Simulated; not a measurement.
# Ag3Ca3Pt3, a composed functional: a self-consistent calculation at fixed positions

Program: an electronic-structure code (development build), plane waves with its own PAW datasets. The cell is a known structure type with other elements put in, at an estimated volume. It was generated, and needn't be a real material.

## Input

Lengths are in Å, energies in eV and positions fractional. Keys for the starting density, mixing and convergence are left out.

```yaml
crystal:
  lattice:
    - [7.002846, 0.0, 0.0]
    - [-3.501423, 6.064646, 0.0]
    - [0.0, 0.0, 4.150771]
  atoms:
    - { symbol: Ag, position: [0.2492, 0.0, 0.0] }
    - { symbol: Ag, position: [0.7508, 0.7508, 0.0] }
    - { symbol: Ag, position: [0.0, 0.2492, 0.0] }
    - { symbol: Ca, position: [0.5854, 0.0, 0.5] }
    - { symbol: Ca, position: [0.4146, 0.4146, 0.5] }
    - { symbol: Ca, position: [0.0, 0.5854, 0.5] }
    - { symbol: Pt, position: [0.3333, 0.6667, 0.0] }
    - { symbol: Pt, position: [0.6667, 0.3333, 0.0] }
    - { symbol: Pt, position: [0.0, 0.0, 0.5] }
kpoints:
  mp_grid: { grid: [2, 2, 3], shift: [0, 0, 0] }
magnetization:
  spin_polarized: false
scf:
  occupations: { method: cold, width: 0.0377 }
hamiltonian:
  pseudopotentials: { kind: paw }
  xc:
    exchange: pbe
    correlation: pbe
    exx: { coeff: 0.265, omega: 0.122 }
basis:
  ecutwfc: 420
```

## Result

The hybrid ran on the mesh above. Its free energy and density were then corrected to a 3×3×4 mesh, by adding the change that a PBE run showed between the two meshes.

- Free energy: -65815.5595 eV per cell, -7312.8399 eV per atom (its zero depends on the PAW datasets)
- Valence electrons: 141
- k-points at the start of the run: 6
- Spin: not polarised

Electrons near each atom are the smooth valence density's integral over a sphere (radii in Å: Ag 1.40, Ca 1.40, Pt 1.40). The spheres may overlap, only waves up to 11 Å⁻¹ are summed, and the values aren't ionic charges.

| Atom | Electrons |
|---|---|
| Ag 1 | 18.27 |
| Ag 2 | 18.27 |
| Ag 3 | 18.27 |
| Ca 4 | 8.53 |
| Ca 5 | 8.53 |
| Ca 6 | 8.53 |
| Pt 7 | 17.14 |
| Pt 8 | 17.14 |
| Pt 9 | 17.14 |

Long-wave Fourier components of the smooth valence density, as its integral over the cell times exp(-iG·r), in electrons:

| h k l | d, Å | Re | Im |
|---|---|---|---|
| 1 0 0 | 6.065 | 11.2 | 0.00 |
| 0 1 0 | 6.065 | 11.2 | 0.00 |
| 1 -1 0 | 6.065 | 11.2 | 0.00 |
| 0 0 1 | 4.151 | 38.4 | 0.00 |
| 1 1 0 | 3.501 | 15.6 | -15.8 |
| 2 -1 0 | 3.501 | 15.6 | 15.8 |
| 1 -2 0 | 3.501 | 15.6 | -15.8 |
| 1 0 1 | 3.425 | -6.10 | 0.00 |
| 1 0 -1 | 3.425 | -6.10 | 0.00 |
| 0 1 1 | 3.425 | -6.10 | 0.00 |
| 0 1 -1 | 3.425 | -6.10 | 0.00 |
| 1 -1 1 | 3.425 | -6.11 | 0.00 |
| 1 -1 -1 | 3.425 | -6.11 | 0.00 |
| 2 0 0 | 3.032 | -1.69 | 0.00 |

This state isn't known to be the ground state.
